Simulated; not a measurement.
# F9Hf2, r2SCAN: a self-consistent calculation at fixed positions

Program: an electronic-structure code (development build), plane waves with its own PAW datasets. The system is an isolated atom, molecule or cluster in a periodic box.

## Input

Lengths are in Å, energies in eV and positions fractional. Keys for the starting density, mixing and convergence are left out.

```yaml
crystal:
  lattice:
    - [11.518318, 0.0, 0.0]
    - [0.0, 12.599428, 0.0]
    - [0.0, 0.0, 12.586322]
  atoms:
    - { symbol: F, position: [0.507223884, 0.503383204, 0.504380047], spin: 0.0909 }
    - { symbol: Hf, position: [0.514436015, 0.393262236, 0.637442804], spin: 0.0909 }
    - { symbol: F, position: [0.417992188, 0.526173928, 0.683773906], spin: 0.0909 }
    - { symbol: F, position: [0.660955481, 0.467338116, 0.681535371], spin: 0.0909 }
    - { symbol: F, position: [0.370702734, 0.323117189, 0.586259298], spin: 0.0909 }
    - { symbol: F, position: [0.609518475, 0.326295762, 0.515806719], spin: 0.0909 }
    - { symbol: Hf, position: [0.481037872, 0.599045456, 0.367437185], spin: 0.0909 }
    - { symbol: F, position: [0.628439785, 0.676882811, 0.414859142], spin: 0.0909 }
    - { symbol: F, position: [0.392426933, 0.665419524, 0.485434085], spin: 0.0909 }
    - { symbol: F, position: [0.339044519, 0.521368053, 0.325885576], spin: 0.0909 }
    - { symbol: F, position: [0.577308018, 0.467390281, 0.316226094], spin: 0.0909 }
kpoints:
  mp_grid: { grid: [1, 1, 1], shift: [0.0, 0.0, 0.0] }
magnetization:
  spin_polarized: true
scf:
  occupations: { method: fermi_dirac }
hamiltonian:
  pseudopotentials: { kind: paw }
  xc: r2scan
basis:
  ecutwfc: 500
```

## Result

- Free energy: -38759.9770 eV per cell, -3523.6343 eV per atom (its zero depends on the PAW datasets)
- Energy extrapolated to zero smearing: -38759.8552 eV per cell
- Valence electrons: 115
- k-points at the start of the run: 1
- Spin: collinear
- Total spin moment of the cell: about 1.0 μB

Electrons near each atom are the smooth valence density's integral over a sphere (radii in Å: F 0.96, Hf 1.40). The spheres may overlap, only waves up to 11 Å⁻¹ are summed, and the values aren't ionic charges. The spin moments are the program's own, from other spheres that don't overlap.

| Atom | Electrons | Spin moment, μB |
|---|---|---|
| F 1 | 6.71 | 0.10 |
| Hf 2 | 23.98 | -0.01 |
| F 3 | 6.62 | 0.17 |
| F 4 | 6.69 | 0.07 |
| F 5 | 6.70 | 0.04 |
| F 6 | 6.64 | 0.15 |
| Hf 7 | 24.06 | -0.01 |
| F 8 | 6.66 | 0.10 |
| F 9 | 6.68 | 0.09 |
| F 10 | 6.70 | 0.05 |
| F 11 | 6.62 | 0.21 |

Long-wave Fourier components of the smooth valence density, as its integral over the cell times exp(-iG·r), in electrons:

| h k l | d, Å | Re | Im |
|---|---|---|---|
| 0 1 0 | 12.599 | -87.2 | -1.74 |
| 0 0 1 | 12.586 | -77.8 | 0.93 |
| 1 0 0 | 11.518 | -95.8 | -0.50 |
| 0 1 1 | 8.905 | 84.3 | 0.35 |
| 0 1 -1 | 8.905 | 27.3 | 0.75 |
| 1 1 0 | 8.501 | 78.0 | 2.11 |
| 1 -1 0 | 8.501 | 68.5 | -0.62 |
| 1 0 1 | 8.497 | 61.5 | -0.30 |
| 1 0 -1 | 8.497 | 69.2 | 1.20 |
| 1 1 1 | 7.045 | -70.1 | -0.82 |
| 1 1 -1 | 7.045 | -31.6 | -1.25 |
| 1 -1 1 | 7.045 | -14.5 | -0.29 |
| 1 -1 -1 | 7.045 | -74.8 | -0.24 |
| 0 2 0 | 6.300 | 29.4 | 1.36 |

This state isn't known to be the ground state.
